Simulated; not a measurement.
# Si4Y2Ni2, r2SCAN: a self-consistent calculation at fixed positions

Program: an electronic-structure code (development build), plane waves with its own PAW datasets. The cell is a crystal's, with a point defect. It was generated, and needn't be a real material.

## Input

Lengths are in Å, energies in eV and positions fractional. Keys for the starting density, mixing and convergence are left out.

```yaml
crystal:
  lattice:
    - [4.047852, -0.006202, 0.016911]
    - [2.036656, -8.440392, 0.008471]
    - [-0.016774, 7.0e-06, -4.104156]
  atoms:
    - { symbol: Si, position: [0.759528, 0.493939, 0.765897] }
    - { symbol: Si, position: [0.230418, 0.492903, 0.235817] }
    - { symbol: "Y", position: [0.080425, 0.791405, 0.766341] }
    - { symbol: "Y", position: [0.929452, 0.203125, 0.224028] }
    - { symbol: Si, position: [0.376311, 0.349091, 0.738519] }
    - { symbol: Ni, position: [0.683485, 0.639492, 0.239056] }
    - { symbol: Si, position: [0.429997, 0.092414, 0.747408] }
    - { symbol: Ni, position: [0.550382, 0.927052, 0.254893] }
kpoints:
  mp_grid: { grid: [5, 2, 5], shift: [0.0, 0.5, 0.5] }
magnetization:
  spin_polarized: false
scf:
  occupations: { method: methfessel_paxton, width: 0.1757 }
  lower_state_search: "off"
hamiltonian:
  pseudopotentials: { kind: paw }
  xc: r2scan
basis:
  ecutwfc: 500
```

## Result

- Free energy: -21969.5753 eV per cell, -2746.1969 eV per atom (its zero depends on the PAW datasets)
- Energy extrapolated to zero smearing: -21969.5750 eV per cell
- Valence electrons: 74
- k-points at the start of the run: 25
- Spin: not polarised

Electrons near each atom are the smooth valence density's integral over a sphere (radii in Å: Si 1.40, Y 1.40, Ni 1.38). The spheres may overlap, only waves up to 11 Å⁻¹ are summed, and the values aren't ionic charges.

| Atom | Electrons |
|---|---|
| Si 1 | 3.64 |
| Si 2 | 3.61 |
| Y 3 | 8.75 |
| Y 4 | 8.89 |
| Si 5 | 3.99 |
| Ni 6 | 17.96 |
| Si 7 | 3.62 |
| Ni 8 | 17.61 |

Long-wave Fourier components of the smooth valence density, as the integral over the cell of the density times exp(-iG·r), in electrons:

| h k l | d, Å | Re | Im |
|---|---|---|---|
| 0 1 0 | 8.437 | 3.90 | 16.1 |
| 0 2 0 | 4.219 | -1.23 | -3.05 |
| 0 0 1 | 4.104 | 2.69 | -26.7 |
| 1 1 0 | 3.939 | -15.2 | -13.8 |
| 1 0 0 | 3.933 | -11.4 | 16.1 |
| 0 1 1 | 3.691 | 7.31 | -3.23 |
| 0 1 -1 | 3.691 | -9.08 | 3.87 |
| 1 2 0 | 3.290 | -3.41 | -4.43 |
| 1 -1 0 | 3.281 | 1.78 | 4.74 |
| 0 2 1 | 2.942 | -9.23 | -7.43 |
| 0 2 -1 | 2.942 | 6.47 | 4.43 |
| 1 1 -1 | 2.853 | 20.9 | -19.4 |
| 1 0 -1 | 2.851 | -18.6 | -15.4 |
| 1 1 1 | 2.830 | -19.1 | 17.1 |

This state isn't known to be the ground state. Spin polarisation was switched off, and a magnetic state may lie much lower.
